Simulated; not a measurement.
# CaS, PBE: a self-consistent calculation at fixed positions

Program: an electronic-structure code (development build), plane waves with its own PAW datasets. The cell matches entry 1011236 of the Crystallography Open Database, at 0.974 times its volume per atom.

## Input

Lengths are in Å, energies in eV and positions fractional. Keys for the starting density, mixing and convergence are left out.

```yaml
crystal:
  lattice:
    - [0.0, 2.818496, 2.818496]
    - [2.818496, 0.0, 2.818496]
    - [2.818496, 2.818496, 0.0]
  atoms:
    - { symbol: Ca, position: [0.0, 0.0, 0.0] }
    - { symbol: S, position: [0.5, 0.5, 0.5] }
kpoints:
  mp_grid: { grid: [6, 6, 6], shift: [0.0, 0.0, 0.0] }
magnetization:
  spin_polarized: false
scf:
  occupations: { method: fermi_dirac }
  lower_state_search: "off"
hamiltonian:
  pseudopotentials: { kind: paw }
  xc: pbe
basis:
  ecutwfc: 420
```

## Result

- Free energy: -2723.2482 eV per cell, -1361.6241 eV per atom (its zero depends on the PAW datasets)
- Energy extrapolated to zero smearing: -2723.2482 eV per cell
- Valence electrons: 16
- k-points at the start of the run: 16
- Spin: not polarised

Electrons near each atom are the smooth valence density's integral over a sphere (radii in Å: Ca 1.40, S 1.32). The spheres may overlap, only waves up to 11 Å⁻¹ are summed, and the values aren't ionic charges.

| Atom | Electrons |
|---|---|
| Ca 1 | 8.49 |
| S 2 | 5.42 |

Long-wave Fourier components of the smooth valence density, as its integral over the cell times exp(-iG·r), in electrons:

| h k l | d, Å | Re | Im |
|---|---|---|---|
| 0 0 1 | 3.255 | 2.90 | 0.00 |
| 0 1 0 | 3.255 | 2.90 | 0.00 |
| 1 0 0 | 3.255 | 2.90 | 0.00 |
| 1 1 1 | 3.255 | 2.90 | 0.00 |
| 0 1 1 | 2.818 | 7.75 | 0.00 |
| 1 0 1 | 2.818 | 7.75 | 0.00 |
| 1 1 0 | 2.818 | 7.75 | 0.00 |
| 0 1 -1 | 1.993 | 4.32 | 0.00 |
| 1 0 -1 | 1.993 | 4.32 | 0.00 |
| 1 1 2 | 1.993 | 4.32 | 0.00 |
| 1 2 1 | 1.993 | 4.32 | 0.00 |
| 1 -1 0 | 1.993 | 4.32 | 0.00 |
| 2 1 1 | 1.993 | 4.32 | 0.00 |
| 0 1 2 | 1.700 | 2.50 | 0.00 |

This state isn't known to be the ground state.
